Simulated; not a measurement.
# Tb2Cl2Mo2O8, a composed functional: a self-consistent calculation at fixed positions

Program: an electronic-structure code (development build), plane waves with its own PAW datasets. The cell is a known structure type with other elements put in, then strained and with its atoms displaced. It was generated, and needn't be a real material.

## Input

Lengths are in Å, energies in eV and positions fractional. Keys for the starting density, mixing and convergence are left out.

```yaml
crystal:
  lattice:
    - [5.111876, 3.538148, 0.015247]
    - [5.15462, -3.598587, -0.046138]
    - [2.042072, -0.067379, -6.395115]
  atoms:
    - { symbol: Tb, position: [0.242177, 0.211741, 0.91508] }
    - { symbol: Tb, position: [0.803619, 0.772348, 0.114952] }
    - { symbol: Cl, position: [0.018909, 0.988211, 0.234118] }
    - { symbol: Cl, position: [0.98642, 0.981823, 0.785778] }
    - { symbol: Mo, position: [0.362142, 0.365055, 0.256613] }
    - { symbol: Mo, position: [0.63061, 0.649056, 0.738676] }
    - { symbol: O, position: [0.305855, 0.268052, 0.541095] }
    - { symbol: O, position: [0.6994, 0.704485, 0.463181] }
    - { symbol: O, position: [0.456246, 0.454662, 0.822646] }
    - { symbol: O, position: [0.542152, 0.540427, 0.222261] }
    - { symbol: O, position: [0.495059, 0.918597, 0.837428] }
    - { symbol: O, position: [0.106623, 0.463712, 0.17322] }
    - { symbol: O, position: [0.494622, 0.099615, 0.143034] }
    - { symbol: O, position: [0.889252, 0.498913, 0.861575] }
kpoints:
  mp_grid: { grid: [3, 3, 3], shift: [0.5, 0.5, 0.0] }
magnetization:
  spin_polarized: false
scf:
  occupations: { method: cold, width: 0.111 }
  lower_state_search: "off"
hamiltonian:
  pseudopotentials: { kind: paw }
  xc: { exchange: slater, correlation: pbe }
basis:
  ecutwfc: 420
```

## Result

- Free energy: -35340.6068 eV per cell, -2524.3291 eV per atom (its zero depends on the PAW datasets)
- Energy extrapolated to zero smearing: -35340.5343 eV per cell
- Valence electrons: 128
- k-points at the start of the run: 14
- Spin: not polarised

Electrons near each atom are the smooth valence density's integral over a sphere (radii in Å: Tb 1.40, Cl 1.28, Mo 1.40, O 0.95). The spheres may overlap, only waves up to 11 Å⁻¹ are summed, and the values aren't ionic charges.

| Atom | Electrons |
|---|---|
| Tb 1 | 17.09 |
| Tb 2 | 16.99 |
| Cl 3 | 6.20 |
| Cl 4 | 6.18 |
| Mo 5 | 14.44 |
| Mo 6 | 14.04 |
| O 7 | 5.58 |
| O 8 | 5.68 |
| O 9 | 5.66 |
| O 10 | 5.66 |
| O 11 | 5.70 |
| O 12 | 5.86 |
| O 13 | 5.67 |
| O 14 | 5.63 |

Long-wave Fourier components of the smooth valence density, as its integral over the cell times exp(-iG·r), in electrons:

| h k l | d, Å | Re | Im |
|---|---|---|---|
| 0 0 1 | 6.388 | 32.4 | -3.28 |
| 0 1 0 | 5.779 | -11.1 | -0.23 |
| 1 0 0 | 5.746 | -14.3 | -1.68 |
| 1 1 0 | 4.885 | -38.7 | 2.16 |
| 0 1 1 | 4.775 | 5.58 | -0.10 |
| 1 0 1 | 4.677 | 5.47 | -6.20 |
| 1 1 1 | 4.626 | 9.95 | 3.48 |
| 1 0 -1 | 3.957 | 4.80 | 1.32 |
| 0 1 -1 | 3.921 | 4.13 | -5.31 |
| 1 -1 0 | 3.568 | 55.8 | -5.97 |
| 1 1 -1 | 3.409 | -39.5 | 1.50 |
| 0 0 2 | 3.194 | -20.8 | 1.24 |
| 1 1 2 | 3.153 | -3.68 | 2.10 |
| 1 -1 -1 | 3.138 | 5.49 | -0.87 |

This state isn't known to be the ground state.
